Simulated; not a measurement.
# EuReO6Ba2, BLYP: a self-consistent calculation at fixed positions

Program: an electronic-structure code (development build), plane waves with its own PAW datasets. The cell is a slab in vacuum. It was generated, and needn't be a real material.

## Input

Lengths are in Å, energies in eV and positions fractional. Keys for the starting density, mixing and convergence are left out.

```yaml
crystal:
  lattice:
    - [6.163342, 0.0, 0.0]
    - [2.909094, -5.240059, 0.0]
    - [0.0, 0.0, 20.83822305]
  atoms:
    - { symbol: Eu, position: [0.834126, 0.754106, 0.59209574], spin: 7.0 }
    - { symbol: Re, position: [0.113228, 0.085387, 0.4554775], spin: 2.0 }
    - { symbol: O, position: [0.474009, 0.923059, 0.52445932] }
    - { symbol: O, position: [0.935199, 0.478397, 0.52125063] }
    - { symbol: O, position: [0.787786, 0.312964, 0.40790426] }
    - { symbol: O, position: [0.26904, 0.78083, 0.4170211] }
    - { symbol: O, position: [0.259609, 0.297038, 0.40882451] }
    - { symbol: O, position: [0.969517, 0.931726, 0.53395731] }
    - { symbol: Ba, position: [0.474035, 0.432842, 0.53795266] }
    - { symbol: Ba, position: [0.80526, 0.819365, 0.41011569] }
kpoints:
  mp_grid: { grid: [4, 4, 1], shift: [0.5, 0.5, 0.0] }
magnetization:
  spin_polarized: true
scf:
  occupations: { method: methfessel_paxton, width: 0.0228 }
hamiltonian:
  pseudopotentials: { kind: paw }
  xc: blyp
efield:
  axis: 3
  dipole_correction: true
  amplitude: 0.22
basis:
  ecutwfc: 420
```

## Result

- Free energy: -35036.9497 eV per cell, -3503.6950 eV per atom (its zero depends on the PAW datasets)
- Energy extrapolated to zero smearing: -35036.9497 eV per cell
- Valence electrons: 88
- k-points at the start of the run: 8
- Spin: collinear
- Total spin moment of the cell: about 8.0 μB

Electrons near each atom are the smooth valence density's integral over a sphere (radii in Å: Eu 1.40, Re 1.40, O 0.95, Ba 1.40). The spheres may overlap, only waves up to 11 Å⁻¹ are summed, and the values aren't ionic charges. The spin moments are the program's own, from other spheres that don't overlap.

| Atom | Electrons | Spin moment, μB |
|---|---|---|
| Eu 1 | 15.19 | 6.11 |
| Re 2 | 13.64 | 0.37 |
| O 3 | 5.52 | -0.03 |
| O 4 | 5.62 | -0.06 |
| O 5 | 5.50 | 0.12 |
| O 6 | 5.67 | 0.00 |
| O 7 | 5.46 | 0.12 |
| O 8 | 5.65 | -0.01 |
| Ba 9 | 7.29 | 0.02 |
| Ba 10 | 7.31 | 0.01 |

Long-wave Fourier components of the smooth valence density, as the integral over the cell of the density times exp(-iG·r), in electrons:

| h k l | d, Å | Re | Im |
|---|---|---|---|
| 0 0 1 | 20.838 | -78.8 | -4.49 |
| 0 0 2 | 10.419 | 54.9 | 7.06 |
| 0 0 3 | 6.946 | -24.8 | -6.47 |
| 1 0 0 | 5.389 | 17.1 | 5.95 |
| 0 1 0 | 5.240 | 9.06 | 9.76 |
| 1 1 0 | 5.236 | -7.28 | -1.94 |
| 1 0 1 | 5.217 | -23.4 | -4.63 |
| 1 0 -1 | 5.217 | -6.93 | -3.49 |
| 0 0 4 | 5.210 | -1.55 | 2.79 |
| 0 1 1 | 5.082 | -17.8 | -10.4 |
| 0 1 -1 | 5.082 | 0.54 | -5.24 |
| 1 1 1 | 5.078 | -1.04 | -3.16 |
| 1 1 -1 | 5.078 | 12.2 | 9.24 |
| 1 0 2 | 4.786 | 24.2 | 0.82 |

This state isn't known to be the ground state.
